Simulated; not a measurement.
# O6Ti2Cl2Sn2, LDA: a self-consistent calculation at fixed positions

Program: an electronic-structure code (development build), plane waves with its own PAW datasets. The cell is disordered. It was generated, and needn't be a real material.

## Input

Lengths are in Å, energies in eV and positions fractional. Keys for the starting density, mixing and convergence are left out.

```yaml
crystal:
  lattice:
    - [6.56789, 0.256798, -0.675359]
    - [0.27971, 5.57112, -0.071818]
    - [0.726274, 0.942743, 4.960634]
  atoms:
    - { symbol: O, position: [0.687221, 0.258066, 0.04361] }
    - { symbol: O, position: [0.406447, 0.035078, 0.545075] }
    - { symbol: Ti, position: [0.499385, 0.762258, 0.072143] }
    - { symbol: Ti, position: [0.827846, 0.800926, 0.554521] }
    - { symbol: O, position: [0.878322, 0.605674, 0.075299] }
    - { symbol: O, position: [0.168672, 0.583783, 0.980114] }
    - { symbol: Cl, position: [0.142356, 0.969077, 0.810031] }
    - { symbol: Cl, position: [0.125616, 0.402839, 0.644742] }
    - { symbol: Sn, position: [0.529608, 0.412687, 0.614944] }
    - { symbol: Sn, position: [0.050638, 0.205831, 0.219771] }
    - { symbol: O, position: [0.841444, 0.95752, 0.000622] }
    - { symbol: O, position: [0.396743, 0.24491, 0.054527] }
kpoints:
  mp_grid: { grid: [3, 4, 4], shift: [0.5, 0.5, 0.0] }
magnetization:
  spin_polarized: false
scf:
  occupations: { method: fermi_dirac }
  lower_state_search: "off"
hamiltonian:
  pseudopotentials: { kind: paw }
  xc: lda
basis:
  ecutwfc: 420
```

## Result

- Free energy: -22060.8101 eV per cell, -1838.4008 eV per atom (its zero depends on the PAW datasets)
- Energy extrapolated to zero smearing: -22060.6059 eV per cell
- Valence electrons: 102
- k-points at the start of the run: 24
- Spin: not polarised

Electrons near each atom are the smooth valence density's integral over a sphere (radii in Å: O 0.95, Ti 1.40, Cl 1.28, Sn 1.40). The spheres may overlap, only waves up to 11 Å⁻¹ are summed, and the values aren't ionic charges.

| Atom | Electrons |
|---|---|
| O 1 | 5.32 |
| O 2 | 5.36 |
| Ti 3 | 10.30 |
| Ti 4 | 10.36 |
| O 5 | 5.36 |
| O 6 | 5.40 |
| Cl 7 | 6.23 |
| Cl 8 | 6.28 |
| Sn 9 | 12.04 |
| Sn 10 | 12.09 |
| O 11 | 5.37 |
| O 12 | 5.37 |

Long-wave Fourier components of the smooth valence density, as its integral over the cell times exp(-iG·r), in electrons:

| h k l | d, Å | Re | Im |
|---|---|---|---|
| 1 0 0 | 6.577 | 0.53 | 1.04 |
| 0 1 0 | 5.470 | -0.44 | -4.47 |
| 0 0 1 | 5.016 | 12.5 | 1.11 |
| 1 1 0 | 4.387 | -5.60 | 1.98 |
| 0 1 1 | 4.070 | -4.36 | -1.67 |
| 1 0 1 | 4.055 | 5.65 | -7.14 |
| 1 -1 0 | 4.044 | 15.8 | 0.18 |
| 1 0 -1 | 3.925 | 1.02 | 4.73 |
| 1 1 1 | 3.607 | -8.31 | 2.06 |
| 0 1 -1 | 3.410 | 5.44 | 5.16 |
| 1 -1 -1 | 3.331 | -21.8 | 6.77 |
| 2 0 0 | 3.288 | 13.3 | 0.76 |
| 1 1 -1 | 3.063 | 16.4 | -6.33 |
| 1 -1 1 | 2.993 | 1.22 | 11.0 |

This state isn't known to be the ground state.
